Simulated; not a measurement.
# Pr2Ir4, PBE: a self-consistent calculation at fixed positions

Program: an electronic-structure code (development build), plane waves with its own PAW datasets. The cell matches entry 1523725 of the Crystallography Open Database, at 0.977 times its volume per atom.

## Input

Lengths are in Å, energies in eV and positions fractional. Keys for the starting density, mixing and convergence are left out.

```yaml
crystal:
  lattice:
    - [0.0, 3.78066086, 3.78066086]
    - [3.78066086, 0.0, 3.78066086]
    - [3.78066086, 3.78066086, 0.0]
  atoms:
    - { symbol: Pr, position: [0.0, 0.0, 0.0], spin: 0.0 }
    - { symbol: Pr, position: [0.25, 0.25, 0.25], spin: 0.0 }
    - { symbol: Ir, position: [0.625, 0.625, 0.625], spin: 3.11 }
    - { symbol: Ir, position: [0.125, 0.625, 0.625], spin: 3.11 }
    - { symbol: Ir, position: [0.625, 0.625, 0.125], spin: 3.11 }
    - { symbol: Ir, position: [0.625, 0.125, 0.625], spin: 3.11 }
kpoints:
  mp_grid: { grid: [4, 4, 4], shift: [0.0, 0.0, 0.0] }
magnetization:
  spin_polarized: true
scf:
  occupations: { method: fermi_dirac, width: 0.0568 }
hamiltonian:
  pseudopotentials: { kind: paw }
  xc: pbe
basis:
  ecutwfc: 420
```

## Result

- Free energy: -61614.7823 eV per cell, -10269.1304 eV per atom (its zero depends on the PAW datasets)
- Energy extrapolated to zero smearing: -61614.7228 eV per cell
- Valence electrons: 94
- k-points at the start of the run: 8
- Spin: collinear
- Total spin moment of the cell: about -3.6 μB

Electrons near each atom are the smooth valence density's integral over a sphere (radii in Å: Pr 1.40, Ir 1.40). The spheres may overlap, only waves up to 11 Å⁻¹ are summed, and the values aren't ionic charges. The spin moments are the program's own, from other spheres that don't overlap.

| Atom | Electrons | Spin moment, μB |
|---|---|---|
| Pr 1 | 10.59 | -1.91 |
| Pr 2 | 10.59 | -1.91 |
| Ir 3 | 16.16 | 0.13 |
| Ir 4 | 16.16 | 0.13 |
| Ir 5 | 16.16 | 0.13 |
| Ir 6 | 16.16 | 0.13 |

Long-wave Fourier components of the smooth valence density, as its integral over the cell times exp(-iG·r), in electrons:

| h k l | d, Å | Re | Im |
|---|---|---|---|
| 0 1 0 | 4.365 | -10.0 | 10.0 |
| 1 0 0 | 4.365 | -10.0 | 10.0 |
| 0 0 1 | 4.365 | -10.0 | 10.0 |
| 1 1 1 | 4.365 | -10.0 | -10.0 |
| 0 1 -1 | 2.673 | 9.16 | 0.00 |
| 1 0 -1 | 2.673 | 9.16 | 0.00 |
| 1 2 1 | 2.673 | 9.16 | 0.00 |
| 1 -1 0 | 2.673 | 9.16 | 0.00 |
| 2 1 1 | 2.673 | 9.16 | 0.00 |
| 1 1 2 | 2.673 | 9.16 | 0.00 |
| 0 2 1 | 2.280 | 13.4 | 13.4 |
| 2 0 1 | 2.280 | 13.4 | 13.4 |
| 1 1 -1 | 2.280 | 13.4 | -13.4 |
| 1 2 0 | 2.280 | 13.4 | 13.4 |

This state isn't known to be the ground state. An open f shell has many self-consistent states, and a run often ends in a higher one.
